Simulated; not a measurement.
# Ga4Cu2, r2SCAN: a self-consistent calculation at fixed positions

Program: an electronic-structure code (development build), plane waves with its own PAW datasets. The cell is a slab in vacuum. It was generated, and needn't be a real material.

## Input

Lengths are in Å, energies in eV and positions fractional. Keys for the starting density, mixing and convergence are left out.

```yaml
crystal:
  lattice:
    - [6.22982, 0.0, 0.0]
    - [0.031044, -2.922644, 0.0]
    - [0.0, 0.0, 21.74194589]
  atoms:
    - { symbol: Ga, position: [0.357585, 0.432151, 0.40500074] }
    - { symbol: Ga, position: [0.513105, 0.416355, 0.5416454] }
    - { symbol: Ga, position: [0.848933, 0.471162, 0.48907174] }
    - { symbol: Ga, position: [0.058667, 0.403627, 0.60905063] }
    - { symbol: Cu, position: [0.070202, 0.038596, 0.39094937] }
    - { symbol: Cu, position: [0.205312, 0.977848, 0.5116598] }
kpoints:
  mp_grid: { grid: [3, 6, 1], shift: [0.5, 0.5, 0.0] }
magnetization:
  spin_polarized: false
scf:
  occupations: { method: gaussian, width: 0.0129 }
  lower_state_search: "off"
hamiltonian:
  pseudopotentials: { kind: paw }
  xc: r2scan
efield:
  axis: 3
  dipole_correction: true
  amplitude: 0.101
basis:
  ecutwfc: 500
```

## Result

- Free energy: -28420.2328 eV per cell, -4736.7055 eV per atom (its zero depends on the PAW datasets)
- Energy extrapolated to zero smearing: -28420.2319 eV per cell
- Valence electrons: 90
- k-points at the start of the run: 9
- Spin: not polarised

Electrons near each atom are the smooth valence density's integral over a sphere (radii in Å: Ga 1.40, Cu 1.40). The spheres may overlap, only waves up to 11 Å⁻¹ are summed, and the values aren't ionic charges.

| Atom | Electrons |
|---|---|
| Ga 1 | 11.99 |
| Ga 2 | 11.98 |
| Ga 3 | 11.92 |
| Ga 4 | 11.68 |
| Cu 5 | 18.43 |
| Cu 6 | 18.54 |

Long-wave Fourier components of the smooth valence density, as its integral over the cell times exp(-iG·r), in electrons:

| h k l | d, Å | Re | Im |
|---|---|---|---|
| 0 0 1 | 21.742 | -79.4 | -7.23 |
| 0 0 2 | 10.871 | 52.5 | 10.3 |
| 0 0 3 | 7.247 | -21.3 | -7.11 |
| 1 0 0 | 6.229 | 19.6 | -27.5 |
| 1 0 1 | 5.989 | -20.7 | 20.9 |
| 1 0 -1 | 5.989 | -9.53 | 25.3 |
| 0 0 4 | 5.436 | -1.43 | -1.63 |
| 1 0 2 | 5.405 | 12.4 | -7.88 |
| 1 0 -2 | 5.405 | -4.19 | -16.3 |
| 1 0 3 | 4.724 | 0.76 | -6.36 |
| 1 0 -3 | 4.724 | 13.8 | 5.18 |
| 0 0 5 | 4.348 | 8.38 | 12.6 |
| 1 0 4 | 4.096 | -12.1 | 16.3 |
| 1 0 -4 | 4.096 | -13.5 | 2.60 |

This state isn't known to be the ground state.
